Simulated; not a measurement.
# Re2Mo2Cl2O8, r2SCAN: a self-consistent calculation at fixed positions

Program: an electronic-structure code (development build), plane waves with its own PAW datasets. The cell is a slab in vacuum. It was generated, and needn't be a real material.

## Input

Lengths are in Å, energies in eV and positions fractional. Keys for the starting density, mixing and convergence are left out.

```yaml
crystal:
  lattice:
    - [5.528355, 0.0, 0.0]
    - [0.018466, -4.312521, 0.0]
    - [0.0, 0.0, 18.533427]
  atoms:
    - { symbol: Re, position: [0.00903, 0.225525, 0.363056] }
    - { symbol: Re, position: [0.492309, 0.74328, 0.229973] }
    - { symbol: Mo, position: [0.513403, 0.7073, 0.45575] }
    - { symbol: Mo, position: [0.000837, 0.209469, 0.139363] }
    - { symbol: Cl, position: [0.495354, 0.156595, 0.069619] }
    - { symbol: Cl, position: [0.996789, 0.655273, 0.032753] }
    - { symbol: O, position: [0.001192, 0.1427, 0.276461] }
    - { symbol: O, position: [0.507971, 0.635414, 0.317046] }
    - { symbol: O, position: [0.260134, 0.115781, 0.408985] }
    - { symbol: O, position: [0.241206, 0.638106, 0.190085] }
    - { symbol: O, position: [0.749672, 0.120757, 0.406333] }
    - { symbol: O, position: [0.754242, 0.620993, 0.188387] }
    - { symbol: O, position: [0.005481, 0.605631, 0.363301] }
    - { symbol: O, position: [0.502371, 0.119961, 0.234269] }
kpoints:
  mp_grid: { grid: [3, 4, 1], shift: [0.5, 0.5, 0.0] }
magnetization:
  spin_polarized: false
scf:
  occupations: { method: fermi_dirac }
  lower_state_search: "off"
hamiltonian:
  pseudopotentials: { kind: paw }
  xc: r2scan
basis:
  ecutwfc: 500
```

## Result

- Free energy: -38398.9139 eV per cell, -2742.7796 eV per atom (its zero depends on the PAW datasets)
- Energy extrapolated to zero smearing: -38398.6541 eV per cell
- Valence electrons: 120
- k-points at the start of the run: 6
- Spin: not polarised

Electrons near each atom are the smooth valence density's integral over a sphere (radii in Å: Re 1.40, Mo 1.40, Cl 1.28, O 0.95). The spheres may overlap, only waves up to 11 Å⁻¹ are summed, and the values aren't ionic charges.

| Atom | Electrons |
|---|---|
| Re 1 | 16.54 |
| Re 2 | 16.59 |
| Mo 3 | 12.07 |
| Mo 4 | 11.80 |
| Cl 5 | 6.06 |
| Cl 6 | 6.05 |
| O 7 | 5.91 |
| O 8 | 5.85 |
| O 9 | 5.85 |
| O 10 | 5.93 |
| O 11 | 5.83 |
| O 12 | 5.81 |
| O 13 | 5.92 |
| O 14 | 5.94 |

Long-wave Fourier components of the smooth valence density, as its integral over the cell times exp(-iG·r), in electrons:

| h k l | d, Å | Re | Im |
|---|---|---|---|
| 0 0 1 | 18.533 | -11.2 | -83.6 |
| 0 0 2 | 9.267 | -16.2 | 10.4 |
| 0 0 3 | 6.178 | -2.69 | -16.4 |
| 1 0 0 | 5.528 | -0.09 | -0.23 |
| 1 0 1 | 5.298 | 5.93 | -1.15 |
| 1 0 -1 | 5.298 | 7.21 | 0.18 |
| 1 0 2 | 4.748 | 2.10 | 4.35 |
| 1 0 -2 | 4.748 | 2.28 | -2.23 |
| 0 0 4 | 4.633 | -6.70 | 16.4 |
| 0 1 0 | 4.312 | 1.02 | 0.26 |
| 0 1 1 | 4.200 | -3.95 | -2.50 |
| 0 1 -1 | 4.200 | -1.16 | -0.87 |
| 1 0 3 | 4.120 | 16.8 | -15.2 |
| 1 0 -3 | 4.120 | 15.7 | 14.1 |

This state isn't known to be the ground state.
